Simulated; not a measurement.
# Pd2SmC3, PBE: a self-consistent calculation at fixed positions

Program: an electronic-structure code (development build), plane waves with its own PAW datasets. The cell is a known structure type with other elements put in, then strained and with its atoms displaced. It was generated, and needn't be a real material.

## Input

Lengths are in Å, energies in eV and positions fractional. Keys for the starting density, mixing and convergence are left out.

```yaml
crystal:
  lattice:
    - [2.446343, 4.404621, -0.062133]
    - [-2.523316, 4.449061, -0.016217]
    - [-0.035623, -0.035096, 3.916297]
  atoms:
    - { symbol: Pd, position: [0.327151, 0.331993, 0.965002] }
    - { symbol: Pd, position: [0.632753, 0.624822, 0.971125] }
    - { symbol: Sm, position: [0.030985, 0.02044, 0.009112] }
    - { symbol: C, position: [0.45139, 0.546878, 0.527065] }
    - { symbol: C, position: [0.465449, 0.097523, 0.475084] }
    - { symbol: C, position: [0.020068, 0.508081, 0.458262] }
kpoints:
  mp_grid: { grid: [4, 4, 5], shift: [0.0, 0.5, 0.5] }
magnetization:
  spin_polarized: false
scf:
  occupations: { method: fermi_dirac }
  lower_state_search: "off"
hamiltonian:
  pseudopotentials: { kind: paw }
  xc: pbe
basis:
  ecutwfc: 420
```

## Result

- Free energy: -22929.8108 eV per cell, -3821.6351 eV per atom (its zero depends on the PAW datasets)
- Energy extrapolated to zero smearing: -22929.4005 eV per cell
- Valence electrons: 64
- k-points at the start of the run: 40
- Spin: not polarised

Electrons near each atom are the smooth valence density's integral over a sphere (radii in Å: Pd 1.40, Sm 1.40, C 1.06). The spheres may overlap, only waves up to 11 Å⁻¹ are summed, and the values aren't ionic charges.

| Atom | Electrons |
|---|---|
| Pd 1 | 17.57 |
| Pd 2 | 17.46 |
| Sm 3 | 13.80 |
| C 4 | 3.36 |
| C 5 | 3.32 |
| C 6 | 3.26 |

Long-wave Fourier components of the smooth valence density, as its integral over the cell times exp(-iG·r), in electrons:

| h k l | d, Å | Re | Im |
|---|---|---|---|
| 1 1 0 | 4.426 | -0.36 | -4.27 |
| 0 1 0 | 4.366 | -9.41 | -4.49 |
| 1 0 0 | 4.300 | -8.04 | -6.19 |
| 0 0 1 | 3.915 | 29.3 | 4.14 |
| 1 1 -1 | 2.959 | 3.43 | -5.16 |
| 1 0 -1 | 2.932 | -2.92 | 1.72 |
| 0 1 1 | 2.926 | -2.33 | -5.70 |
| 1 1 1 | 2.907 | 3.46 | -6.42 |
| 0 1 -1 | 2.904 | -3.08 | 0.76 |
| 1 0 1 | 2.860 | -1.86 | -5.38 |
| 1 2 0 | 2.557 | 22.8 | 5.92 |
| 2 1 0 | 2.517 | 21.9 | 3.30 |
| 1 -1 0 | 2.484 | 24.8 | -0.89 |
| 2 2 0 | 2.213 | -3.54 | -12.0 |

This state isn't known to be the ground state.
